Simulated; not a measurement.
# TbIrO6Ba2, r2SCAN: a self-consistent calculation at fixed positions

Program: an electronic-structure code (development build), plane waves with its own PAW datasets. The cell matches entry 1529057 of the Crystallography Open Database, at 0.984 times its volume per atom.

## Input

Lengths are in Å, energies in eV and positions fractional. Keys for the starting density, mixing and convergence are left out.

```yaml
crystal:
  lattice:
    - [0.0, 4.17010494, 4.17010494]
    - [4.17010494, 0.0, 4.17010494]
    - [4.17010494, 4.17010494, 0.0]
  atoms:
    - { symbol: Tb, position: [0.5, 0.5, 0.5] }
    - { symbol: Ir, position: [0.0, 0.0, 0.0] }
    - { symbol: O, position: [0.765, 0.235, 0.235] }
    - { symbol: O, position: [0.235, 0.765, 0.235] }
    - { symbol: O, position: [0.235, 0.765, 0.765] }
    - { symbol: O, position: [0.765, 0.235, 0.765] }
    - { symbol: O, position: [0.235, 0.235, 0.765] }
    - { symbol: O, position: [0.765, 0.765, 0.235] }
    - { symbol: Ba, position: [0.25, 0.25, 0.25] }
    - { symbol: Ba, position: [0.75, 0.75, 0.75] }
kpoints:
  mp_grid: { grid: [4, 4, 4], shift: [0.0, 0.0, 0.0] }
magnetization:
  spin_polarized: true
scf:
  occupations: { method: fermi_dirac }
hamiltonian:
  pseudopotentials: { kind: paw }
  xc: r2scan
basis:
  ecutwfc: 500
```

## Result

- Free energy: -37256.8821 eV per cell, -3725.6882 eV per atom (its zero depends on the PAW datasets)
- Energy extrapolated to zero smearing: -37256.7970 eV per cell
- Valence electrons: 92
- k-points at the start of the run: 8
- Spin: collinear
- Total spin moment of the cell: about 4.7 μB

Electrons near each atom are the smooth valence density's integral over a sphere (radii in Å: Tb 1.40, Ir 1.40, O 0.95, Ba 1.40). The spheres may overlap, only waves up to 11 Å⁻¹ are summed, and the values aren't ionic charges. The spin moments are the program's own, from other spheres that don't overlap.

| Atom | Electrons | Spin moment, μB |
|---|---|---|
| Tb 1 | 16.99 | 6.10 |
| Ir 2 | 16.69 | -0.70 |
| O 3 | 5.74 | -0.08 |
| O 4 | 5.74 | -0.08 |
| O 5 | 5.74 | -0.08 |
| O 6 | 5.74 | -0.08 |
| O 7 | 5.74 | -0.08 |
| O 8 | 5.74 | -0.08 |
| Ba 9 | 7.36 | 0.00 |
| Ba 10 | 7.36 | 0.00 |

Long-wave Fourier components of the smooth valence density, as its integral over the cell times exp(-iG·r), in electrons:

| h k l | d, Å | Re | Im |
|---|---|---|---|
| 0 0 1 | 4.815 | 1.36 | 0.00 |
| 0 1 0 | 4.815 | 1.36 | 0.00 |
| 1 0 0 | 4.815 | 1.36 | 0.00 |
| 1 1 1 | 4.815 | 1.36 | 0.00 |
| 0 1 1 | 4.170 | 26.3 | 0.00 |
| 1 0 1 | 4.170 | 26.3 | 0.00 |
| 1 1 0 | 4.170 | 26.3 | 0.00 |
| 0 1 -1 | 2.949 | 18.8 | 0.00 |
| 1 0 -1 | 2.949 | 18.8 | 0.00 |
| 1 1 2 | 2.949 | 18.8 | 0.00 |
| 1 -1 0 | 2.949 | 18.8 | 0.00 |
| 1 2 1 | 2.949 | 18.8 | 0.00 |
| 2 1 1 | 2.949 | 18.8 | 0.00 |
| 0 1 2 | 2.515 | -2.51 | 0.00 |

This state isn't known to be the ground state. An open f shell has many self-consistent states, and a run often ends in a higher one.
